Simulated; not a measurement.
# PuO2, r2SCAN +U with spin-orbit coupling: a self-consistent calculation at fixed positions

Program: an electronic-structure code (development build), plane waves with its own PAW datasets. The cell is a known structure type with other elements put in, at an estimated volume, with no exact symmetry. It was generated, and needn't be a real material.

## Input

Lengths are in Å, energies in eV and positions fractional. Keys for the starting density, mixing and convergence are left out.

```yaml
crystal:
  lattice:
    - [0.0, 2.74625759, 2.74625759]
    - [2.74625759, 0.0, 2.74625759]
    - [2.74625759, 2.74625759, 0.0]
  atoms:
    - { symbol: Pu, position: [0.997333329, 0.005250752, 0.002453911] }
    - { symbol: O, position: [0.246743739, 0.257772138, 0.2431315] }
    - { symbol: O, position: [0.75457365, 0.743857605, 0.742064523] }
kpoints:
  mp_grid: { grid: [6, 6, 6], shift: [0.0, 0.0, 0.0] }
magnetization:
  noncollinear: true
  spin_orbit: true
scf:
  occupations: { method: fermi_dirac }
hamiltonian:
  pseudopotentials: { kind: paw_fr }
  xc: r2scan
  hubbard:
    projectors: all-electron-ortho-atomic
    sites: [{ species: Pu, l: f, u_eff: 2.62 }]
basis:
  ecutwfc: 500
```

## Result

- Free energy: -16190.1061 eV per cell, -5396.7020 eV per atom (its zero depends on the PAW datasets)
- Energy extrapolated to zero smearing: -16190.1057 eV per cell
- Valence electrons: 28
- k-points at the start of the run: 112
- Spin: spinor wavefunctions, with every site's spin moment under 0.01 μB

Electrons near each atom are the smooth valence density's integral over a sphere (radii in Å: Pu 1.40, O 0.95). The spheres may overlap, only waves up to 11 Å⁻¹ are summed, and the values aren't ionic charges.

| Atom | Electrons |
|---|---|
| Pu 1 | 13.03 |
| O 2 | 5.74 |
| O 3 | 5.74 |

Eigenvalues of the Hubbard occupation matrices (spin and orbital together):

- Pu 1 5f: 0.04 0.04 0.04 0.04 0.05 0.05 0.05 0.05 0.16 0.16 0.99 0.99 0.99 0.99

Long-wave Fourier components of the smooth valence density, as the integral over the cell of the density times exp(-iG·r), in electrons:

| h k l | d, Å | Re | Im |
|---|---|---|---|
| 0 0 1 | 3.171 | 7.81 | -0.12 |
| 0 1 0 | 3.171 | 7.42 | -0.25 |
| 1 0 0 | 3.171 | 8.08 | 0.13 |
| 1 1 1 | 3.171 | 8.05 | -0.23 |
| 0 1 1 | 2.746 | -2.12 | -0.67 |
| 1 0 1 | 2.746 | -2.12 | -0.36 |
| 1 1 0 | 2.746 | -2.13 | -0.03 |
| 0 1 -1 | 1.942 | 9.00 | -0.36 |
| 1 0 -1 | 1.942 | 8.97 | -0.20 |
| 1 1 2 | 1.942 | 8.98 | 0.34 |
| 1 2 1 | 1.942 | 8.98 | -0.02 |
| 1 -1 0 | 1.942 | 8.96 | 0.16 |
| 2 1 1 | 1.942 | 8.98 | 0.15 |
| 0 1 2 | 1.656 | 2.04 | -0.09 |

A later search on this cell and these settings reached a lower state, so the state above isn't the ground state. An open f shell has many self-consistent states, and a run often ends in a higher one.
